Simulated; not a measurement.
# In6Ca10, a composed functional: a self-consistent calculation at fixed positions

Program: an electronic-structure code (development build), plane waves with its own PAW datasets. The cell is a slab in vacuum. It was generated, and needn't be a real material.

## Input

Lengths are in Å, energies in eV and positions fractional. Keys for the starting density, mixing and convergence are left out.

```yaml
crystal:
  lattice:
    - [9.634663, 0.0, 0.0]
    - [3.510093, -7.429399, 0.0]
    - [0.0, 0.0, 23.64773408]
  atoms:
    - { symbol: In, position: [0.603564, 0.18749, 0.42579554] }
    - { symbol: In, position: [0.84057, 0.583263, 0.58581513] }
    - { symbol: Ca, position: [0.44215, 0.759433, 0.64055753] }
    - { symbol: Ca, position: [0.234299, 0.3825, 0.48917162] }
    - { symbol: In, position: [0.067181, 0.568515, 0.3788503] }
    - { symbol: In, position: [0.298218, 0.744976, 0.5177141] }
    - { symbol: In, position: [0.40357, 0.195718, 0.60543678] }
    - { symbol: In, position: [0.143248, 0.018677, 0.45863926] }
    - { symbol: Ca, position: [0.079022, 0.161252, 0.5956123] }
    - { symbol: Ca, position: [0.874981, 0.375688, 0.43578623] }
    - { symbol: Ca, position: [0.935469, 0.846762, 0.48675881] }
    - { symbol: Ca, position: [0.117012, 0.618714, 0.63496952] }
    - { symbol: Ca, position: [0.637633, 0.360409, 0.53563617] }
    - { symbol: Ca, position: [0.413225, 0.615014, 0.41049932] }
    - { symbol: Ca, position: [0.279084, 0.17085, 0.35944247] }
    - { symbol: Ca, position: [0.514658, 0.880289, 0.5109907] }
kpoints:
  mp_grid: { grid: [2, 3, 1], shift: [0.5, 0.5, 0.0] }
magnetization:
  spin_polarized: false
scf:
  occupations: { method: fermi_dirac }
  lower_state_search: "off"
hamiltonian:
  pseudopotentials: { kind: paw }
  xc:
    exchange: { pbe: { weight: 1.0, kappa: 0.801, mu: 0.2599 } }
    correlation: lyp
efield:
  axis: 3
  dipole_correction: true
basis:
  ecutwfc: 420
```

## Result

- Free energy: -52043.1508 eV per cell, -3252.6969 eV per atom (its zero depends on the PAW datasets)
- Energy extrapolated to zero smearing: -52042.8256 eV per cell
- Valence electrons: 178
- k-points at the start of the run: 3
- Spin: not polarised

Electrons near each atom are the smooth valence density's integral over a sphere (radii in Å: In 1.40, Ca 1.40). The spheres may overlap, only waves up to 11 Å⁻¹ are summed, and the values aren't ionic charges.

| Atom | Electrons |
|---|---|
| In 1 | 11.45 |
| In 2 | 11.46 |
| Ca 3 | 8.36 |
| Ca 4 | 8.46 |
| In 5 | 11.46 |
| In 6 | 11.78 |
| In 7 | 11.44 |
| In 8 | 11.69 |
| Ca 9 | 8.37 |
| Ca 10 | 8.41 |
| Ca 11 | 8.41 |
| Ca 12 | 8.36 |
| Ca 13 | 8.42 |
| Ca 14 | 8.46 |
| Ca 15 | 8.38 |
| Ca 16 | 8.48 |

Long-wave Fourier components of the smooth valence density, as its integral over the cell times exp(-iG·r), in electrons:

| h k l | d, Å | Re | Im |
|---|---|---|---|
| 0 0 1 | 23.648 | -151 | 3.20 |
| 0 0 2 | 11.824 | 86.1 | -2.58 |
| 1 0 0 | 8.711 | -0.47 | -33.7 |
| 1 0 1 | 8.174 | -0.72 | 20.0 |
| 1 0 -1 | 8.174 | 2.28 | 30.6 |
| 0 0 3 | 7.883 | -18.9 | -2.51 |
| 1 1 0 | 7.434 | -7.55 | -3.47 |
| 0 1 0 | 7.429 | -11.8 | -1.18 |
| 1 1 1 | 7.092 | 9.37 | 1.67 |
| 1 1 -1 | 7.092 | -5.88 | 6.39 |
| 0 1 1 | 7.088 | -2.37 | 0.85 |
| 0 1 -1 | 7.088 | 17.8 | 1.43 |
| 1 0 2 | 7.013 | 0.65 | 0.48 |
| 1 0 -2 | 7.013 | -3.96 | -13.8 |

This state isn't known to be the ground state.
